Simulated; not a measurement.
# F2S2Er2, r2SCAN: a self-consistent calculation at fixed positions

Program: an electronic-structure code (development build), plane waves with its own PAW datasets. The cell matches entry 1532174 of the Crystallography Open Database, at 1.008 times its volume per atom.

## Input

Lengths are in Å, energies in eV and positions fractional. Keys for the starting density, mixing and convergence are left out.

```yaml
crystal:
  lattice:
    - [3.75579998, 0.0, 0.0]
    - [0.0, 3.75579998, 0.0]
    - [0.0, 0.0, 6.8310423]
  atoms:
    - { symbol: F, position: [0.75, 0.25, 0.0] }
    - { symbol: F, position: [0.25, 0.75, 0.0] }
    - { symbol: S, position: [0.25, 0.25, 0.6449] }
    - { symbol: S, position: [0.75, 0.75, 0.3551] }
    - { symbol: Er, position: [0.25, 0.25, 0.22864], spin: 3.0 }
    - { symbol: Er, position: [0.75, 0.75, 0.77136], spin: -3.0 }
kpoints:
  mp_grid: { grid: [5, 5, 3], shift: [0.5, 0.5, 0.5] }
magnetization:
  spin_polarized: true
scf:
  occupations: { method: fermi_dirac }
hamiltonian:
  pseudopotentials: { kind: paw }
  xc: r2scan
basis:
  ecutwfc: 500
```

## Result

- Free energy: -27644.2412 eV per cell, -4607.3735 eV per atom (its zero depends on the PAW datasets)
- Energy extrapolated to zero smearing: -27644.2397 eV per cell
- Valence electrons: 70
- k-points at the start of the run: 38 (the crystal's symmetry wasn't imposed)
- Spin: collinear
- Total spin moment of the cell: about 0.0 μB

Electrons near each atom are the smooth valence density's integral over a sphere (radii in Å: F 0.96, S 1.32, Er 1.40). The spheres may overlap, only waves up to 11 Å⁻¹ are summed, and the values aren't ionic charges. The spin moments are the program's own, from other spheres that don't overlap.

| Atom | Electrons | Spin moment, μB |
|---|---|---|
| F 1 | 6.76 | 0.00 |
| F 2 | 6.76 | 0.00 |
| S 3 | 5.49 | 0.00 |
| S 4 | 5.49 | 0.00 |
| Er 5 | 19.71 | 2.95 |
| Er 6 | 19.71 | -2.95 |

Long-wave Fourier components of the smooth valence density, as its integral over the cell times exp(-iG·r), in electrons:

| h k l | d, Å | Re | Im |
|---|---|---|---|
| 0 0 1 | 6.831 | 12.2 | 0.00 |
| 0 0 2 | 3.416 | -19.9 | 0.00 |
| 0 1 1 | 3.291 | -25.1 | -0.02 |
| 0 1 -1 | 3.291 | 25.1 | 0.02 |
| 1 0 1 | 3.291 | -25.1 | 0.00 |
| 1 0 -1 | 3.291 | 25.1 | 0.00 |
| 1 1 0 | 2.656 | -20.3 | -0.03 |
| 1 -1 0 | 2.656 | 20.3 | -0.03 |
| 0 1 2 | 2.527 | -10.3 | 0.00 |
| 0 1 -2 | 2.527 | 10.3 | 0.00 |
| 1 0 2 | 2.527 | -10.3 | 0.00 |
| 1 0 -2 | 2.527 | 10.3 | 0.00 |
| 1 1 1 | 2.475 | 8.60 | 0.00 |
| 1 1 -1 | 2.475 | 8.60 | 0.00 |

This state isn't known to be the ground state. An open f shell has many self-consistent states, and a run often ends in a higher one.
